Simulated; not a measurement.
# Bi2N4Th4, a composed functional: a self-consistent calculation at fixed positions

Program: an electronic-structure code (development build), plane waves with its own PAW datasets. The cell is strained, with displaced atoms. It was generated, and needn't be a real material.

## Input

Lengths are in Å, energies in eV and positions fractional. Keys for the starting density, mixing and convergence are left out.

```yaml
crystal:
  lattice:
    - [0.114915, 8.006124, -0.115804]
    - [4.109662, 0.057457, 0.00209]
    - [2.080067, 2.127024, -7.085708]
  atoms:
    - { symbol: Bi, position: [0.005721, 0.023083, 0.970725] }
    - { symbol: Bi, position: [0.499964, 0.001091, 0.993237] }
    - { symbol: "N", position: [0.11896, 0.753345, 0.485057] }
    - { symbol: "N", position: [0.621406, 0.751521, 0.505433] }
    - { symbol: "N", position: [0.378542, 0.263853, 0.501339] }
    - { symbol: "N", position: [0.883067, 0.246507, 0.495903] }
    - { symbol: Th, position: [0.18698, 0.367538, 0.293247] }
    - { symbol: Th, position: [0.686332, 0.366114, 0.30598] }
    - { symbol: Th, position: [0.328223, 0.661134, 0.659657] }
    - { symbol: Th, position: [0.821, 0.625361, 0.707339] }
kpoints:
  mp_grid: { grid: [3, 5, 3], shift: [0.0, 0.5, 0.0] }
magnetization:
  spin_polarized: false
scf:
  occupations: { method: fermi_dirac }
  lower_state_search: "off"
hamiltonian:
  pseudopotentials: { kind: paw }
  xc: { exchange: { rpbe: 0.62, slater: 0.38 }, correlation: pbe }
basis:
  ecutwfc: 420
```

## Result

- Free energy: -78297.6091 eV per cell, -7829.7609 eV per atom (its zero depends on the PAW datasets)
- Energy extrapolated to zero smearing: -78297.5143 eV per cell
- Valence electrons: 98
- k-points at the start of the run: 23
- Spin: not polarised

Electrons near each atom are the smooth valence density's integral over a sphere (radii in Å: Bi 1.40, N 1.02, Th 1.40). The spheres may overlap, only waves up to 11 Å⁻¹ are summed, and the values aren't ionic charges.

| Atom | Electrons |
|---|---|
| Bi 1 | 12.92 |
| Bi 2 | 12.92 |
| N 3 | 4.80 |
| N 4 | 4.82 |
| N 5 | 4.88 |
| N 6 | 4.75 |
| Th 7 | 8.55 |
| Th 8 | 8.55 |
| Th 9 | 8.73 |
| Th 10 | 8.52 |

Long-wave Fourier components of the smooth valence density, as the integral over the cell of the density times exp(-iG·r), in electrons:

| h k l | d, Å | Re | Im |
|---|---|---|---|
| 1 0 0 | 7.642 | -0.30 | -0.37 |
| 0 0 1 | 7.056 | -6.55 | 1.73 |
| 1 0 1 | 6.182 | -0.36 | 2.38 |
| 1 0 -1 | 4.552 | 2.16 | -0.27 |
| 0 1 0 | 3.946 | 4.76 | -1.06 |
| 0 1 1 | 3.943 | 9.25 | 0.46 |
| 2 0 1 | 3.878 | 7.62 | 1.73 |
| 2 0 0 | 3.821 | 6.17 | 0.36 |
| 1 1 1 | 3.672 | -0.37 | -0.83 |
| 1 0 2 | 3.642 | -3.52 | 2.44 |
| 1 -1 0 | 3.591 | -0.47 | 0.93 |
| 0 0 2 | 3.528 | 18.8 | 3.41 |
| 1 1 0 | 3.428 | 0.43 | -2.55 |
| 1 -1 -1 | 3.357 | -0.10 | -1.26 |

This state isn't known to be the ground state.
